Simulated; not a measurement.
# Tl2S4Br2, PBE: a self-consistent calculation at fixed positions

Program: an electronic-structure code (development build), plane waves with its own PAW datasets. The cell is a known structure type with other elements put in, at an estimated volume. It was generated, and needn't be a real material.

## Input

Lengths are in Å, energies in eV and positions fractional. Keys for the starting density, mixing and convergence are left out.

```yaml
crystal:
  lattice:
    - [0.0, 0.0, 6.488448]
    - [4.170559, -4.170559, 3.244224]
    - [4.170559, 4.170559, -3.244224]
  atoms:
    - { symbol: Tl, position: [0.25, 0.0, 0.0] }
    - { symbol: Tl, position: [0.75, 0.0, 0.0] }
    - { symbol: S, position: [0.6667, 0.5, 0.8334] }
    - { symbol: S, position: [0.1667, 0.1666, 0.5] }
    - { symbol: S, position: [0.3333, 0.5, 0.1666] }
    - { symbol: S, position: [0.8333, 0.8334, 0.5] }
    - { symbol: Br, position: [0.75, 0.5, 0.5] }
    - { symbol: Br, position: [0.25, 0.5, 0.5] }
kpoints:
  mp_grid: { grid: [4, 3, 3], shift: [0.5, 0.0, 0.0] }
magnetization:
  spin_polarized: false
scf:
  occupations: { method: fermi_dirac }
  lower_state_search: "off"
hamiltonian:
  pseudopotentials: { kind: paw }
  xc: pbe
basis:
  ecutwfc: 420
```

## Result

- Free energy: -32057.5470 eV per cell, -4007.1934 eV per atom (its zero depends on the PAW datasets)
- Energy extrapolated to zero smearing: -32057.4308 eV per cell
- Valence electrons: 64
- k-points at the start of the run: 12
- Spin: not polarised

Electrons near each atom are the smooth valence density's integral over a sphere (radii in Å: Tl 1.40, S 1.32, Br 1.40). The spheres may overlap, only waves up to 11 Å⁻¹ are summed, and the values aren't ionic charges.

| Atom | Electrons |
|---|---|
| Tl 1 | 11.12 |
| Tl 2 | 11.12 |
| S 3 | 5.03 |
| S 4 | 5.03 |
| S 5 | 5.03 |
| S 6 | 5.03 |
| Br 7 | 5.97 |
| Br 8 | 5.97 |

Long-wave Fourier components of the smooth valence density, as its integral over the cell times exp(-iG·r), in electrons:

| h k l | d, Å | Re | Im |
|---|---|---|---|
| 0 0 1 | 5.898 | 5.71 | 0.00 |
| 0 1 0 | 5.898 | 5.71 | 0.00 |
| 0 1 1 | 4.171 | 18.8 | 0.00 |
| 0 1 -1 | 4.171 | 18.8 | 0.00 |
| 2 1 -1 | 3.244 | -9.39 | 0.00 |
| 1 0 1 | 3.234 | -8.68 | 0.00 |
| 1 0 -2 | 3.234 | 8.68 | 0.00 |
| 1 1 1 | 3.234 | 8.69 | 0.00 |
| 1 1 -2 | 3.234 | -8.69 | 0.00 |
| 1 2 0 | 3.234 | -8.68 | 0.00 |
| 1 2 -1 | 3.234 | 8.69 | 0.00 |
| 1 -1 0 | 3.234 | 8.68 | 0.00 |
| 1 -1 -1 | 3.234 | -8.69 | 0.00 |
| 0 0 2 | 2.949 | 21.0 | 0.00 |

This state isn't known to be the ground state.
